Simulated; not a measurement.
# Cr2Fe2I6, PBE with spin-orbit coupling: a self-consistent calculation at fixed positions

Program: an electronic-structure code (development build), plane waves with its own PAW datasets. The cell is a known structure type with other elements put in, at an estimated volume. It was generated, and needn't be a real material.

## Input

Lengths are in Å, energies in eV and positions fractional. Keys for the starting density, mixing and convergence are left out.

```yaml
crystal:
  lattice:
    - [3.811876, 6.602361, 0.0]
    - [-3.811876, 6.602361, 0.0]
    - [-3.811876, 2.200782, 6.988609]
  atoms:
    - { symbol: Cr, position: [0.35412, 0.29176, 0.06236] }
    - { symbol: Cr, position: [0.64588, 0.70824, 0.93764] }
    - { symbol: Fe, position: [0.14523, 0.70954, 0.43569] }
    - { symbol: Fe, position: [0.85477, 0.29046, 0.56431] }
    - { symbol: I, position: [0.55162, 0.17986, 0.75906] }
    - { symbol: I, position: [0.26852, 0.79256, 0.75906] }
    - { symbol: I, position: [0.93892, 0.50946, 0.75906] }
    - { symbol: I, position: [0.44838, 0.82014, 0.24094] }
    - { symbol: I, position: [0.73148, 0.20744, 0.24094] }
    - { symbol: I, position: [0.06108, 0.49054, 0.24094] }
kpoints:
  mp_grid: { grid: [3, 3, 3], shift: [0.0, 0.0, 0.5] }
magnetization:
  noncollinear: true
  spin_orbit: true
scf:
  occupations: { method: fermi_dirac }
hamiltonian:
  pseudopotentials: { kind: paw_fr }
  xc: pbe
basis:
  ecutwfc: 420
```

## Result

- Free energy: -60803.2417 eV per cell, -6080.3242 eV per atom (its zero depends on the PAW datasets)
- Energy extrapolated to zero smearing: -60802.6382 eV per cell
- Valence electrons: 162
- k-points at the start of the run: 27 (the crystal's symmetry wasn't imposed)
- Spin: spinor wavefunctions, with every site's spin moment under 0.01 μB

Electrons near each atom are the smooth valence density's integral over a sphere (radii in Å: Cr 1.40, Fe 1.40, I 1.40). The spheres may overlap, only waves up to 11 Å⁻¹ are summed, and the values aren't ionic charges.

| Atom | Electrons |
|---|---|
| Cr 1 | 12.78 |
| Cr 2 | 12.78 |
| Fe 3 | 14.88 |
| Fe 4 | 14.88 |
| I 5 | 15.02 |
| I 6 | 15.02 |
| I 7 | 15.02 |
| I 8 | 15.02 |
| I 9 | 15.02 |
| I 10 | 15.02 |

Long-wave Fourier components of the smooth valence density, as its integral over the cell times exp(-iG·r), in electrons:

| h k l | d, Å | Re | Im |
|---|---|---|---|
| 0 0 1 | 6.989 | 1.50 | 0.00 |
| 1 1 0 | 6.298 | -1.41 | 0.00 |
| 0 1 1 | 6.298 | -1.41 | 0.00 |
| 1 0 0 | 6.298 | -1.41 | 0.00 |
| 0 1 0 | 5.587 | -22.2 | 0.00 |
| 1 0 -1 | 5.587 | -22.2 | 0.00 |
| 1 1 1 | 5.587 | -22.2 | 0.00 |
| 1 1 -1 | 4.105 | -34.5 | 0.00 |
| 0 1 2 | 4.105 | -34.5 | 0.00 |
| 1 0 1 | 4.105 | -34.5 | 0.00 |
| 1 -1 -1 | 3.812 | 12.0 | 0.00 |
| 1 2 1 | 3.812 | 12.0 | 0.00 |
| 2 1 0 | 3.812 | 12.0 | 0.00 |
| 0 1 -1 | 3.540 | 1.34 | 0.00 |

This state isn't known to be the ground state.
